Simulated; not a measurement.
# Te2Ni2Lu7, a composed functional: a self-consistent calculation at fixed positions

Program: an electronic-structure code (development build), plane waves with its own PAW datasets. The cell is a crystal's, with a point defect. It was generated, and needn't be a real material.

## Input

Lengths are in Å, energies in eV and positions fractional. Keys for the starting density, mixing and convergence are left out.

```yaml
crystal:
  lattice:
    - [-1.844418, 7.720659, 4.562366]
    - [3.709739, -0.022527, 0.044753]
    - [1.755382, 7.566518, -4.35061]
  atoms:
    - { symbol: Te, position: [0.339758, 0.341961, 0.660917] }
    - { symbol: Ni, position: [0.306068, 0.060844, 0.167297] }
    - { symbol: Ni, position: [0.838149, 0.076319, 0.696728] }
    - { symbol: Lu, position: [0.734382, 0.211945, 0.269631] }
    - { symbol: Lu, position: [0.092977, 0.698511, 0.635043] }
    - { symbol: Lu, position: [0.374545, 0.726803, 0.915137] }
    - { symbol: Te, position: [0.001532, 0.024959, 0.001087] }
    - { symbol: Lu, position: [0.71759, 0.604511, 0.549771] }
    - { symbol: Lu, position: [0.445176, 0.547805, 0.295161] }
    - { symbol: Lu, position: [0.696785, 0.364007, 0.9492] }
    - { symbol: Lu, position: [0.062014, 0.39293, 0.315012] }
kpoints:
  mp_grid: { grid: [3, 5, 3], shift: [0.0, 0.5, 0.5] }
magnetization:
  spin_polarized: false
scf:
  occupations: { method: fermi_dirac }
  lower_state_search: "off"
hamiltonian:
  pseudopotentials: { kind: paw }
  xc: { exchange: { slater: 0.6, pbe: 0.4 }, correlation: vwn5 }
basis:
  ecutwfc: 420
```

## Result

- Free energy: -127812.2208 eV per cell, -11619.2928 eV per atom (its zero depends on the PAW datasets)
- Energy extrapolated to zero smearing: -127812.0525 eV per cell
- Valence electrons: 243
- k-points at the start of the run: 23
- Spin: not polarised

Electrons near each atom are the smooth valence density's integral over a sphere (radii in Å: Te 1.40, Ni 1.38, Lu 1.40). The spheres may overlap, only waves up to 11 Å⁻¹ are summed, and the values aren't ionic charges.

| Atom | Electrons |
|---|---|
| Te 1 | 14.40 |
| Ni 2 | 17.77 |
| Ni 3 | 17.74 |
| Lu 4 | 23.18 |
| Lu 5 | 22.94 |
| Lu 6 | 22.94 |
| Te 7 | 14.19 |
| Lu 8 | 23.04 |
| Lu 9 | 23.06 |
| Lu 10 | 23.02 |
| Lu 11 | 23.02 |

Long-wave Fourier components of the smooth valence density, as the integral over the cell of the density times exp(-iG·r), in electrons:

| h k l | d, Å | Re | Im |
|---|---|---|---|
| 1 0 0 | 7.824 | -2.15 | 8.05 |
| 1 0 1 | 7.641 | -25.1 | 2.83 |
| 0 0 1 | 7.630 | -4.34 | -9.60 |
| 2 0 1 | 4.483 | -7.45 | 8.48 |
| 1 0 -1 | 4.476 | -11.3 | -21.9 |
| 1 0 2 | 4.374 | -8.89 | -4.03 |
| 2 0 0 | 3.912 | -27.9 | 10.1 |
| 2 0 2 | 3.820 | -8.43 | 3.62 |
| 0 0 2 | 3.815 | -23.4 | -5.46 |
| 1 -1 0 | 3.614 | -10.9 | 7.05 |
| 0 1 1 | 3.594 | -5.43 | -4.83 |
| 0 1 0 | 3.457 | -32.2 | -13.5 |
| 1 -1 -1 | 3.397 | -26.8 | -10.4 |
| 1 -1 1 | 3.150 | -4.27 | 2.25 |

This state isn't known to be the ground state. Spin polarisation was switched off, and a magnetic state may lie much lower.
